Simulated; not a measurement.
# Rh4Si4Ge4, a composed functional +U: a self-consistent calculation at fixed positions

Program: an electronic-structure code (development build), plane waves with its own PAW datasets. The cell is a known structure type with other elements put in, at an estimated volume. It was generated, and needn't be a real material.

## Input

Lengths are in Å, energies in eV and positions fractional. Keys for the starting density, mixing and convergence are left out.

```yaml
crystal:
  lattice:
    - [6.680143, 0.0, 0.0]
    - [0.0, 4.016718, 0.0]
    - [0.0, 0.0, 6.40319]
  atoms:
    - { symbol: Rh, position: [0.63935, 0.25, 0.42977] }
    - { symbol: Rh, position: [0.86065, 0.75, 0.92977] }
    - { symbol: Rh, position: [0.13935, 0.25, 0.07023] }
    - { symbol: Rh, position: [0.36065, 0.75, 0.57023] }
    - { symbol: Si, position: [0.98464, 0.25, 0.6748] }
    - { symbol: Si, position: [0.51536, 0.75, 0.1748] }
    - { symbol: Si, position: [0.48464, 0.25, 0.8252] }
    - { symbol: Si, position: [0.01536, 0.75, 0.3252] }
    - { symbol: Ge, position: [0.30369, 0.25, 0.39051] }
    - { symbol: Ge, position: [0.19631, 0.75, 0.89051] }
    - { symbol: Ge, position: [0.80369, 0.25, 0.10949] }
    - { symbol: Ge, position: [0.69631, 0.75, 0.60949] }
kpoints:
  mp_grid: { grid: [3, 5, 3], shift: [0.0, 0.5, 0.0] }
magnetization:
  spin_polarized: false
scf:
  occupations: { method: gaussian, width: 0.0268 }
  lower_state_search: "off"
hamiltonian:
  pseudopotentials: { kind: paw }
  xc: { exchange: b88, correlation: pbe }
  hubbard:
    projectors: all-electron-ortho-atomic
    sites: [{ species: Rh, l: d, u_eff: 2.85 }]
basis:
  ecutwfc: 420
```

## Result

- Free energy: -45445.2003 eV per cell, -3787.1000 eV per atom (its zero depends on the PAW datasets)
- Energy extrapolated to zero smearing: -45445.1993 eV per cell
- Valence electrons: 140
- k-points at the start of the run: 12
- Spin: not polarised

Electrons near each atom are the smooth valence density's integral over a sphere (radii in Å: Rh 1.40, Si 1.40, Ge 1.40). The spheres may overlap, only waves up to 11 Å⁻¹ are summed, and the values aren't ionic charges.

| Atom | Electrons |
|---|---|
| Rh 1 | 16.93 |
| Rh 2 | 16.93 |
| Rh 3 | 16.93 |
| Rh 4 | 16.93 |
| Si 5 | 3.15 |
| Si 6 | 3.15 |
| Si 7 | 3.15 |
| Si 8 | 3.15 |
| Ge 9 | 13.73 |
| Ge 10 | 13.73 |
| Ge 11 | 13.73 |
| Ge 12 | 13.73 |

Eigenvalues of the Hubbard occupation matrices (for one spin):

- Rh 1 4d: 0.82 0.83 0.83 0.90 0.90
- Rh 2 4d: 0.82 0.83 0.83 0.90 0.90
- Rh 3 4d: 0.82 0.83 0.83 0.90 0.90
- Rh 4 4d: 0.82 0.83 0.83 0.90 0.90

Long-wave Fourier components of the smooth valence density, as its integral over the cell times exp(-iG·r), in electrons:

| h k l | d, Å | Re | Im |
|---|---|---|---|
| 1 0 1 | 4.622 | 39.9 | 0.00 |
| 1 0 -1 | 4.622 | 39.9 | 0.00 |
| 0 1 1 | 3.403 | -41.6 | 0.00 |
| 0 1 -1 | 3.403 | 41.6 | 0.00 |
| 2 0 0 | 3.340 | -35.0 | 0.00 |
| 0 0 2 | 3.202 | 33.8 | 0.00 |
| 1 1 1 | 3.032 | -2.09 | 0.00 |
| 1 1 -1 | 3.032 | -2.09 | 0.00 |
| 1 -1 1 | 3.032 | 2.09 | 0.00 |
| 1 -1 -1 | 3.032 | 2.09 | 0.00 |
| 2 0 1 | 2.961 | -3.42 | 0.00 |
| 2 0 -1 | 2.961 | 3.42 | 0.00 |
| 1 0 2 | 2.887 | 10.4 | 0.00 |
| 1 0 -2 | 2.887 | -10.4 | 0.00 |

This state isn't known to be the ground state.
